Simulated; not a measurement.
# Br8Pa2, r2SCAN: a self-consistent calculation at fixed positions

Program: an electronic-structure code (development build), plane waves with its own PAW datasets. The cell is strained, with displaced atoms. It was generated, and needn't be a real material.

## Input

Lengths are in Å, energies in eV and positions fractional. Keys for the starting density, mixing and convergence are left out.

```yaml
crystal:
  lattice:
    - [-4.508029, 4.508614, 4.060332]
    - [4.490927, -4.505308, 4.037701]
    - [4.406384, 4.403664, -4.056666]
  atoms:
    - { symbol: Br, position: [0.347416, 0.779554, 0.532185] }
    - { symbol: Br, position: [0.815366, 0.760874, 0.443988] }
    - { symbol: Br, position: [0.732749, 0.803415, 0.920066] }
    - { symbol: Br, position: [0.800936, 0.36352, 0.067345] }
    - { symbol: Br, position: [0.644633, 0.189501, 0.432957] }
    - { symbol: Br, position: [0.209404, 0.652142, 0.947127] }
    - { symbol: Br, position: [0.247546, 0.201671, 0.061719] }
    - { symbol: Br, position: [0.203612, 0.254326, 0.560966] }
    - { symbol: Pa, position: [0.131766, 0.890495, 0.251024] }
    - { symbol: Pa, position: [0.886472, 0.124352, 0.766589] }
kpoints:
  mp_grid: { grid: [3, 3, 3], shift: [0.5, 0.0, 0.5] }
magnetization:
  spin_polarized: false
scf:
  occupations: { method: fermi_dirac }
  lower_state_search: "off"
hamiltonian:
  pseudopotentials: { kind: paw }
  xc: r2scan
basis:
  ecutwfc: 500
```

## Result

- Free energy: -49673.9805 eV per cell, -4967.3980 eV per atom (its zero depends on the PAW datasets)
- Energy extrapolated to zero smearing: -49673.7271 eV per cell
- Valence electrons: 82
- k-points at the start of the run: 14
- Spin: not polarised

Electrons near each atom are the smooth valence density's integral over a sphere (radii in Å: Br 1.40, Pa 1.40). The spheres may overlap, only waves up to 11 Å⁻¹ are summed, and the values aren't ionic charges.

| Atom | Electrons |
|---|---|
| Br 1 | 6.13 |
| Br 2 | 6.16 |
| Br 3 | 6.14 |
| Br 4 | 6.12 |
| Br 5 | 6.12 |
| Br 6 | 6.13 |
| Br 7 | 6.21 |
| Br 8 | 6.17 |
| Pa 9 | 9.57 |
| Pa 10 | 9.60 |

Long-wave Fourier components of the smooth valence density, as its integral over the cell times exp(-iG·r), in electrons:

| h k l | d, Å | Re | Im |
|---|---|---|---|
| 1 -1 0 | 6.369 | 1.30 | 1.30 |
| 0 0 1 | 6.225 | 0.32 | -0.96 |
| 1 0 -1 | 6.001 | 13.5 | 0.01 |
| 1 0 0 | 5.995 | 13.5 | -1.28 |
| 0 1 -1 | 5.991 | -11.4 | -0.53 |
| 0 1 0 | 5.976 | 14.0 | -0.04 |
| 1 -1 1 | 4.455 | -20.0 | 2.78 |
| 1 -1 -1 | 4.448 | 19.6 | -1.26 |
| 1 1 -1 | 4.049 | 1.25 | -0.92 |
| 2 -1 0 | 3.605 | 0.93 | -0.48 |
| 2 -1 -1 | 3.604 | 1.31 | 1.12 |
| 1 -2 1 | 3.597 | -1.77 | 1.51 |
| 1 -2 0 | 3.592 | 2.06 | 0.51 |
| 1 0 -2 | 3.550 | 0.98 | -1.07 |

This state isn't known to be the ground state.
